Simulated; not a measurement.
# S2Ni2, r2SCAN with spin-orbit coupling: a self-consistent calculation at fixed positions

Program: an electronic-structure code (development build), plane waves with its own PAW datasets. The cell is strained, with displaced atoms. It was generated, and needn't be a real material.

## Input

Lengths are in Å, energies in eV and positions fractional. Keys for the starting density, mixing and convergence are left out.

```yaml
crystal:
  lattice:
    - [3.384264, 0.025434, 0.004754]
    - [-1.670105, 2.852981, 0.073536]
    - [0.007401, 0.136468, 5.225811]
  atoms:
    - { symbol: S, position: [0.346615, 0.665767, 0.259313] }
    - { symbol: S, position: [0.66175, 0.33275, 0.754257] }
    - { symbol: Ni, position: [0.996224, 6.8e-05, 0.004614], spin: 2, spin_axis: [0.00142, 0.02611, 0.99966] }
    - { symbol: Ni, position: [0.984814, 0.983695, 0.50348], spin: -2, spin_axis: [0.00142, 0.02611, 0.99966] }
kpoints:
  mp_grid: { grid: [6, 6, 4], shift: [0.0, 0.5, 0.5] }
magnetization:
  noncollinear: true
  spin_orbit: true
scf:
  occupations: { method: fermi_dirac }
hamiltonian:
  pseudopotentials: { kind: paw_fr }
  xc: r2scan
basis:
  ecutwfc: 500
```

## Result

- Free energy: -13500.2186 eV per cell, -3375.0547 eV per atom (its zero depends on the PAW datasets)
- Energy extrapolated to zero smearing: -13500.2130 eV per cell
- Valence electrons: 48
- k-points at the start of the run: 144
- Spin: spinor wavefunctions
- Total spin moment of the cell: about (0.0, 0.0, 0.0) μB

Electrons near each atom are the smooth valence density's integral over a sphere (radii in Å: S 1.32, Ni 1.38). The spheres may overlap, only waves up to 11 Å⁻¹ are summed, and the values aren't ionic charges. The spin moments are the program's own, under a smooth weight round each atom that overlaps its neighbours', so an atom can show some of a neighbour's spin and they needn't add up to the total.

| Atom | Electrons | Spin moment (x, y, z), μB |
|---|---|---|
| S 1 | 5.66 | 0.00, 0.00, -0.01 |
| S 2 | 5.66 | 0.00, 0.00, 0.00 |
| Ni 3 | 17.95 | 0.00, 0.03, 0.98 |
| Ni 4 | 18.04 | 0.00, -0.03, -0.97 |

Long-wave Fourier components of the smooth valence density, as its integral over the cell times exp(-iG·r), in electrons:

| h k l | d, Å | Re | Im |
|---|---|---|---|
| 0 0 1 | 5.220 | -0.15 | -0.11 |
| 1 0 0 | 2.933 | 24.0 | 1.68 |
| 1 -1 0 | 2.894 | 24.5 | 0.30 |
| 0 1 0 | 2.862 | 24.0 | 1.35 |
| 0 0 2 | 2.610 | 21.3 | -0.94 |
| 1 0 1 | 2.589 | -3.22 | -0.77 |
| 0 1 1 | 2.567 | 3.39 | -1.51 |
| 1 -1 -1 | 2.558 | -3.40 | 0.44 |
| 1 0 -1 | 2.526 | 3.20 | -0.76 |
| 1 -1 1 | 2.505 | 3.26 | 0.06 |
| 0 1 -1 | 2.456 | -2.85 | -1.31 |
| 0 1 2 | 1.981 | 21.5 | -0.04 |
| 1 0 2 | 1.978 | 21.7 | 0.10 |
| 1 -1 -2 | 1.962 | 21.3 | 1.27 |

This state isn't known to be the ground state.
